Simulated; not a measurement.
# C3Sn2K2, r2SCAN with spin-orbit coupling: a self-consistent calculation at fixed positions

Program: an electronic-structure code (development build), plane waves with its own PAW datasets. The cell is a known structure type with other elements put in, at an estimated volume. It was generated, and needn't be a real material.

## Input

Lengths are in Å, energies in eV and positions fractional. Keys for the starting density, mixing and convergence are left out.

```yaml
crystal:
  lattice:
    - [3.028445, 1.748474, 4.820148]
    - [-3.028445, 1.748474, 4.820148]
    - [0.0, -3.496948, 4.820148]
  atoms:
    - { symbol: C, position: [0.0, 0.0, 0.5] }
    - { symbol: C, position: [0.5, 0.0, 0.0] }
    - { symbol: C, position: [0.0, 0.5, 0.0] }
    - { symbol: Sn, position: [0.24013, 0.24013, 0.24013] }
    - { symbol: Sn, position: [0.75987, 0.75987, 0.75987] }
    - { symbol: K, position: [0.0, 0.0, 0.0] }
    - { symbol: K, position: [0.5, 0.5, 0.5] }
kpoints:
  mp_grid: { grid: [4, 4, 4], shift: [0.5, 0.5, 0.5] }
magnetization:
  noncollinear: true
  spin_orbit: true
scf:
  occupations: { method: fermi_dirac, width: 0.0155 }
hamiltonian:
  pseudopotentials: { kind: paw_fr }
  xc: r2scan
basis:
  ecutwfc: 500
```

## Result

- Free energy: -15885.0056 eV per cell, -2269.2865 eV per atom (its zero depends on the PAW datasets)
- Energy extrapolated to zero smearing: -15885.0002 eV per cell
- Valence electrons: 58
- k-points at the start of the run: 10
- Spin: spinor wavefunctions, with every site's spin moment under 0.01 μB

Electrons near each atom are the smooth valence density's integral over a sphere (radii in Å: C 1.06, Sn 1.40, K 1.40). The spheres may overlap, only waves up to 11 Å⁻¹ are summed, and the values aren't ionic charges.

| Atom | Electrons |
|---|---|
| C 1 | 3.61 |
| C 2 | 3.61 |
| C 3 | 3.61 |
| Sn 4 | 12.73 |
| Sn 5 | 12.73 |
| K 6 | 7.89 |
| K 7 | 7.88 |

Long-wave Fourier components of the smooth valence density, as its integral over the cell times exp(-iG·r), in electrons:

| h k l | d, Å | Re | Im |
|---|---|---|---|
| 0 1 0 | 4.931 | 4.74 | 0.00 |
| 1 0 0 | 4.931 | 4.74 | 0.00 |
| 0 0 1 | 4.931 | 4.74 | 0.00 |
| 1 1 1 | 4.820 | -14.1 | 0.00 |
| 0 1 1 | 4.246 | -10.6 | 0.00 |
| 1 0 1 | 4.246 | -10.6 | 0.00 |
| 1 1 0 | 4.246 | -10.6 | 0.00 |
| 1 -1 0 | 3.028 | 24.2 | 0.00 |
| 0 1 -1 | 3.028 | 24.2 | 0.00 |
| 1 0 -1 | 3.028 | 24.2 | 0.00 |
| 1 1 2 | 2.977 | 23.4 | 0.00 |
| 1 2 1 | 2.977 | 23.4 | 0.00 |
| 2 1 1 | 2.977 | 23.4 | 0.00 |
| 1 -1 1 | 2.581 | -4.97 | 0.00 |

A later search on this cell and these settings reached a state 35 meV per atom lower, so the state above isn't the ground state.
